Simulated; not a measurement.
# N2Ag2O2C2, PBE: a self-consistent calculation at fixed positions

Program: an electronic-structure code (development build), plane waves with its own PAW datasets. The cell is disordered. It was generated, and needn't be a real material.

## Input

Lengths are in Å, energies in eV and positions fractional. Keys for the starting density, mixing and convergence are left out.

```yaml
crystal:
  lattice:
    - [4.163896, -0.30759, 0.590232]
    - [0.05269, 5.499033, -0.555894]
    - [-1.035981, -0.163039, 5.26286]
  atoms:
    - { symbol: "N", position: [0.804154, 0.149925, 0.765221] }
    - { symbol: "N", position: [0.324802, 0.964879, 0.725381] }
    - { symbol: Ag, position: [0.8269, 0.681686, 0.857994] }
    - { symbol: Ag, position: [0.380694, 0.634079, 0.327349] }
    - { symbol: O, position: [0.165407, 0.240565, 0.524938] }
    - { symbol: O, position: [0.853282, 0.976633, 0.3102] }
    - { symbol: C, position: [0.305478, 0.168839, 0.092458] }
    - { symbol: C, position: [0.836222, 0.318216, 0.160253] }
kpoints:
  mp_grid: { grid: [4, 4, 4], shift: [0.0, 0.5, 0.0] }
magnetization:
  spin_polarized: false
scf:
  occupations: { method: fermi_dirac }
  lower_state_search: "off"
hamiltonian:
  pseudopotentials: { kind: paw }
  xc: pbe
basis:
  ecutwfc: 420
```

## Result

- Free energy: -17559.1589 eV per cell, -2194.8949 eV per atom (its zero depends on the PAW datasets)
- Energy extrapolated to zero smearing: -17559.0650 eV per cell
- Valence electrons: 68
- k-points at the start of the run: 32
- Spin: not polarised

Electrons near each atom are the smooth valence density's integral over a sphere (radii in Å: N 1.02, Ag 1.40, O 0.95, C 1.06). The spheres may overlap, only waves up to 11 Å⁻¹ are summed, and the values aren't ionic charges.

| Atom | Electrons |
|---|---|
| N 1 | 4.13 |
| N 2 | 4.17 |
| Ag 3 | 17.70 |
| Ag 4 | 17.71 |
| O 5 | 5.19 |
| O 6 | 5.23 |
| C 7 | 2.92 |
| C 8 | 2.99 |

Long-wave Fourier components of the smooth valence density, as its integral over the cell times exp(-iG·r), in electrons:

| h k l | d, Å | Re | Im |
|---|---|---|---|
| 0 1 0 | 5.460 | -5.02 | 14.3 |
| 0 0 1 | 5.310 | -0.59 | -1.90 |
| 1 0 0 | 4.196 | 1.61 | 2.82 |
| 0 1 -1 | 4.093 | -0.83 | -1.49 |
| 0 1 1 | 3.573 | -1.51 | 9.33 |
| 1 -1 0 | 3.472 | 10.5 | 6.85 |
| 1 0 -1 | 3.396 | 18.9 | 4.02 |
| 1 1 0 | 3.199 | -0.15 | -3.50 |
| 1 0 1 | 3.197 | -7.27 | 24.2 |
| 1 -1 1 | 2.954 | 20.6 | -14.4 |
| 1 1 -1 | 2.907 | -14.2 | 21.7 |
| 1 -1 -1 | 2.861 | -19.6 | -16.3 |
| 0 2 0 | 2.730 | -9.50 | -21.3 |
| 0 0 2 | 2.655 | -13.6 | 18.6 |

This state isn't known to be the ground state.
